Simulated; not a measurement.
# Bi2O2I2, PBE: a self-consistent calculation at fixed positions

Program: an electronic-structure code (development build), plane waves with its own PAW datasets. The cell is strained, with displaced atoms. It was generated, and needn't be a real material.

## Input

Lengths are in Å, energies in eV and positions fractional. Keys for the starting density, mixing and convergence are left out.

```yaml
crystal:
  lattice:
    - [3.880161, 0.055941, 0.104409]
    - [0.055941, 3.918518, 0.01955]
    - [0.239184, 0.044787, 9.326447]
  atoms:
    - { symbol: Bi, position: [0.031404, 0.493052, 0.136896] }
    - { symbol: Bi, position: [0.458388, 0.980962, 0.863324] }
    - { symbol: O, position: [0.017309, 0.035115, 0.997113] }
    - { symbol: O, position: [0.47409, 0.52118, 0.98396] }
    - { symbol: I, position: [0.003583, 0.538757, 0.679258] }
    - { symbol: I, position: [0.550081, 0.027184, 0.323883] }
kpoints:
  mp_grid: { grid: [5, 5, 2], shift: [0.5, 0.5, 0.5] }
magnetization:
  spin_polarized: false
scf:
  occupations: { method: fermi_dirac }
  lower_state_search: "off"
hamiltonian:
  pseudopotentials: { kind: paw }
  xc: pbe
basis:
  ecutwfc: 420
```

## Result

- Free energy: -40953.5729 eV per cell, -6825.5955 eV per atom (its zero depends on the PAW datasets)
- Energy extrapolated to zero smearing: -40953.5729 eV per cell
- Valence electrons: 76
- k-points at the start of the run: 25
- Spin: not polarised

Electrons near each atom are the smooth valence density's integral over a sphere (radii in Å: Bi 1.40, O 0.95, I 1.40). The spheres may overlap, only waves up to 11 Å⁻¹ are summed, and the values aren't ionic charges.

| Atom | Electrons |
|---|---|
| Bi 1 | 12.69 |
| Bi 2 | 12.85 |
| O 3 | 5.70 |
| O 4 | 5.70 |
| I 5 | 15.15 |
| I 6 | 15.13 |

Long-wave Fourier components of the smooth valence density, as its integral over the cell times exp(-iG·r), in electrons:

| h k l | d, Å | Re | Im |
|---|---|---|---|
| 0 0 1 | 9.316 | 15.6 | 0.87 |
| 0 0 2 | 4.658 | -9.16 | 1.59 |
| 0 1 0 | 3.917 | 0.04 | 1.17 |
| 1 0 0 | 3.875 | 0.77 | -2.27 |
| 1 0 1 | 3.646 | 4.10 | 0.84 |
| 0 1 1 | 3.622 | -5.83 | -7.25 |
| 0 1 -1 | 3.600 | 5.13 | 6.62 |
| 1 0 -1 | 3.513 | -3.85 | -11.7 |
| 0 0 3 | 3.106 | 15.5 | 1.06 |
| 1 0 2 | 3.059 | -2.61 | -34.4 |
| 0 1 2 | 3.011 | 2.25 | 29.4 |
| 0 1 -2 | 2.985 | -1.76 | -31.1 |
| 1 0 -2 | 2.905 | 1.50 | 28.0 |
| 1 1 0 | 2.795 | -23.1 | 4.12 |

This state isn't known to be the ground state.
